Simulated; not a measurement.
# P4O7, PBE: a self-consistent calculation at fixed positions

Program: an electronic-structure code (development build), plane waves with its own PAW datasets. The cell is a known structure type with other elements put in, then strained and with its atoms displaced. It was generated, and needn't be a real material.

## Input

Lengths are in Å, energies in eV and positions fractional. Keys for the starting density, mixing and convergence are left out.

```yaml
crystal:
  lattice:
    - [3.822977, 2.206716, 2.266858]
    - [-3.808277, 2.23229, 2.215203]
    - [0.029498, -4.464517, 2.266851]
  atoms:
    - { symbol: P, position: [0.950301, 0.607118, 0.584951] }
    - { symbol: P, position: [0.591103, 0.955865, 0.564281] }
    - { symbol: P, position: [0.567862, 0.57657, 0.982391] }
    - { symbol: O, position: [0.305776, 0.292204, 0.990295] }
    - { symbol: O, position: [0.980022, 0.308869, 0.296642] }
    - { symbol: O, position: [0.27626, 0.947998, 0.298098] }
    - { symbol: O, position: [0.900567, 0.856207, 0.878612] }
    - { symbol: O, position: [0.359664, 0.738041, 0.736586] }
    - { symbol: O, position: [0.713127, 0.348639, 0.717125] }
    - { symbol: O, position: [0.730905, 0.736849, 0.379233] }
    - { symbol: P, position: [0.120106, 0.115581, 0.130525] }
kpoints:
  mp_grid: { grid: [4, 4, 4], shift: [0.0, 0.0, 0.0] }
magnetization:
  spin_polarized: false
scf:
  occupations: { method: fermi_dirac }
  lower_state_search: "off"
hamiltonian:
  pseudopotentials: { kind: paw }
  xc: pbe
basis:
  ecutwfc: 420
```

## Result

- Free energy: -6985.3299 eV per cell, -635.0300 eV per atom (its zero depends on the PAW datasets)
- Energy extrapolated to zero smearing: -6985.3233 eV per cell
- Valence electrons: 62
- k-points at the start of the run: 36
- Spin: not polarised

Electrons near each atom are the smooth valence density's integral over a sphere (radii in Å: P 1.39, O 0.95). The spheres may overlap, only waves up to 11 Å⁻¹ are summed, and the values aren't ionic charges.

| Atom | Electrons |
|---|---|
| P 1 | 6.25 |
| P 2 | 6.22 |
| P 3 | 5.59 |
| O 4 | 6.02 |
| O 5 | 5.98 |
| O 6 | 5.98 |
| O 7 | 5.94 |
| O 8 | 5.76 |
| O 9 | 5.77 |
| O 10 | 6.05 |
| P 11 | 9.77 |

Long-wave Fourier components of the smooth valence density, as its integral over the cell times exp(-iG·r), in electrons:

| h k l | d, Å | Re | Im |
|---|---|---|---|
| 0 0 1 | 4.767 | 0.34 | 1.62 |
| 1 0 0 | 4.740 | 1.46 | 1.67 |
| 0 1 0 | 4.699 | 1.19 | 4.19 |
| 0 1 -1 | 3.859 | 4.76 | -0.89 |
| 1 0 -1 | 3.837 | 5.34 | -1.09 |
| 1 -1 0 | 3.815 | 4.77 | -1.99 |
| 1 0 1 | 3.027 | -4.51 | -11.6 |
| 1 1 0 | 3.003 | -2.40 | -8.61 |
| 1 -1 1 | 2.999 | 12.1 | -4.63 |
| 0 1 1 | 2.996 | -4.22 | -9.15 |
| 1 1 -1 | 2.986 | 11.7 | -3.38 |
| 1 -1 -1 | 2.958 | 9.29 | 2.89 |
| 0 0 2 | 2.383 | -7.36 | 7.76 |
| 0 1 -2 | 2.377 | 4.41 | -4.71 |

This state isn't known to be the ground state.
